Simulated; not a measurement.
# O6IrBa2Ho, a composed functional: a self-consistent calculation at fixed positions

Program: an electronic-structure code (development build), plane waves with its own PAW datasets. The cell is a known structure type with other elements put in, then strained and with its atoms displaced. It was generated, and needn't be a real material.

## Input

Lengths are in Å, energies in eV and positions fractional. Keys for the starting density, mixing and convergence are left out.

```yaml
crystal:
  lattice:
    - [-0.138452, 4.213392, 4.101967]
    - [4.219149, -0.217168, 4.180683]
    - [4.100915, 4.173873, -0.098934]
  atoms:
    - { symbol: O, position: [0.742886, 0.239963, 0.2405] }
    - { symbol: O, position: [0.190576, 0.754278, 0.262522] }
    - { symbol: O, position: [0.217834, 0.727784, 0.772631] }
    - { symbol: O, position: [0.784696, 0.286439, 0.793047] }
    - { symbol: O, position: [0.25873, 0.22414, 0.766338] }
    - { symbol: O, position: [0.745336, 0.77824, 0.245409] }
    - { symbol: Ir, position: [0.968792, 0.004606, 0.003055] }
    - { symbol: Ba, position: [0.243299, 0.288704, 0.234606] }
    - { symbol: Ba, position: [0.709485, 0.756917, 0.770853] }
    - { symbol: Ho, position: [0.419927, 0.514551, 0.515182] }
kpoints:
  mp_grid: { grid: [4, 4, 4], shift: [0.0, 0.5, 0.0] }
magnetization:
  spin_polarized: false
scf:
  occupations: { method: fermi_dirac }
  lower_state_search: standard
hamiltonian:
  pseudopotentials: { kind: paw }
  xc: { exchange: r2scan, correlation: pbe }
basis:
  ecutwfc: 500
```

## Result

- Free energy: -38620.0041 eV per cell, -3862.0004 eV per atom (its zero depends on the PAW datasets)
- Energy extrapolated to zero smearing: -38619.7983 eV per cell
- Valence electrons: 94
- k-points at the start of the run: 32
- Spin: not polarised

Electrons near each atom are the smooth valence density's integral over a sphere (radii in Å: O 0.95, Ir 1.40, Ba 1.40, Ho 1.40). The spheres may overlap, only waves up to 11 Å⁻¹ are summed, and the values aren't ionic charges.

| Atom | Electrons |
|---|---|
| O 1 | 5.69 |
| O 2 | 5.74 |
| O 3 | 5.74 |
| O 4 | 5.78 |
| O 5 | 5.76 |
| O 6 | 5.71 |
| Ir 7 | 16.56 |
| Ba 8 | 7.35 |
| Ba 9 | 7.36 |
| Ho 10 | 19.47 |

Long-wave Fourier components of the smooth valence density, as its integral over the cell times exp(-iG·r), in electrons:

| h k l | d, Å | Re | Im |
|---|---|---|---|
| 0 1 0 | 5.052 | -4.66 | 1.47 |
| 1 0 0 | 4.930 | 0.34 | -5.55 |
| 0 0 1 | 4.872 | 0.56 | 1.05 |
| 1 1 1 | 4.722 | 3.56 | -4.68 |
| 1 0 1 | 4.293 | 27.8 | 8.53 |
| 0 1 1 | 4.223 | 27.3 | -6.01 |
| 1 1 0 | 4.188 | 25.9 | 10.6 |
| 1 -1 0 | 3.106 | 19.0 | 9.97 |
| 0 1 -1 | 3.063 | 21.4 | -0.33 |
| 1 0 -1 | 2.984 | 17.7 | 11.3 |
| 1 2 1 | 2.964 | 18.6 | -1.44 |
| 2 1 1 | 2.937 | 17.6 | 18.1 |
| 1 1 2 | 2.924 | 21.9 | 4.75 |
| 1 -1 1 | 2.654 | -2.39 | -4.11 |

This state isn't known to be the ground state.
